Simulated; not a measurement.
# ErS2Rb, PBE: a self-consistent calculation at fixed positions

Program: an electronic-structure code (development build), plane waves with its own PAW datasets. The cell is strained, with displaced atoms. It was generated, and needn't be a real material.

## Input

Lengths are in Å, energies in eV and positions fractional. Keys for the starting density, mixing and convergence are left out.

```yaml
crystal:
  lattice:
    - [3.995643, 0.011428, -0.001316]
    - [-1.987925, 3.449479, 0.046219]
    - [-0.009082, -2.204138, 7.586724]
  atoms:
    - { symbol: Er, position: [0.490274, 0.023541, 0.47797] }
    - { symbol: S, position: [0.237556, 0.514111, 0.694817] }
    - { symbol: S, position: [0.793312, 0.519424, 0.298158] }
    - { symbol: Rb, position: [0.989208, 0.971178, 0.018865] }
kpoints:
  mp_grid: { grid: [5, 5, 3], shift: [0.0, 0.5, 0.5] }
magnetization:
  spin_polarized: false
scf:
  occupations: { method: fermi_dirac }
  lower_state_search: "off"
hamiltonian:
  pseudopotentials: { kind: paw }
  xc: pbe
basis:
  ecutwfc: 420
```

## Result

- Free energy: -17163.6902 eV per cell, -4290.9225 eV per atom (its zero depends on the PAW datasets)
- Energy extrapolated to zero smearing: -17163.4014 eV per cell
- Valence electrons: 43
- k-points at the start of the run: 38
- Spin: not polarised

Electrons near each atom are the smooth valence density's integral over a sphere (radii in Å: Er 1.40, S 1.32, Rb 1.40). The spheres may overlap, only waves up to 11 Å⁻¹ are summed, and the values aren't ionic charges.

| Atom | Electrons |
|---|---|
| Er 1 | 19.99 |
| S 2 | 5.28 |
| S 3 | 5.46 |
| Rb 4 | 7.51 |

Long-wave Fourier components of the smooth valence density, as its integral over the cell times exp(-iG·r), in electrons:

| h k l | d, Å | Re | Im |
|---|---|---|---|
| 0 0 1 | 7.615 | -15.8 | -3.74 |
| 0 0 2 | 3.808 | 15.1 | 3.01 |
| 1 0 0 | 3.434 | -9.59 | -0.70 |
| 1 -1 0 | 3.418 | -11.5 | -3.86 |
| 0 1 -1 | 3.402 | -8.32 | 5.54 |
| 0 1 0 | 3.331 | 13.6 | -0.76 |
| 1 0 -1 | 3.306 | 13.8 | 0.42 |
| 1 -1 1 | 3.290 | 13.5 | 4.01 |
| 1 0 1 | 2.981 | 23.0 | 2.29 |
| 1 -1 -1 | 2.971 | 23.8 | 0.95 |
| 0 1 -2 | 2.922 | 20.7 | -4.83 |
| 0 1 1 | 2.791 | -8.49 | 0.28 |
| 1 0 -2 | 2.746 | -7.79 | 3.70 |
| 1 -1 2 | 2.735 | -5.38 | -7.45 |

This state isn't known to be the ground state.
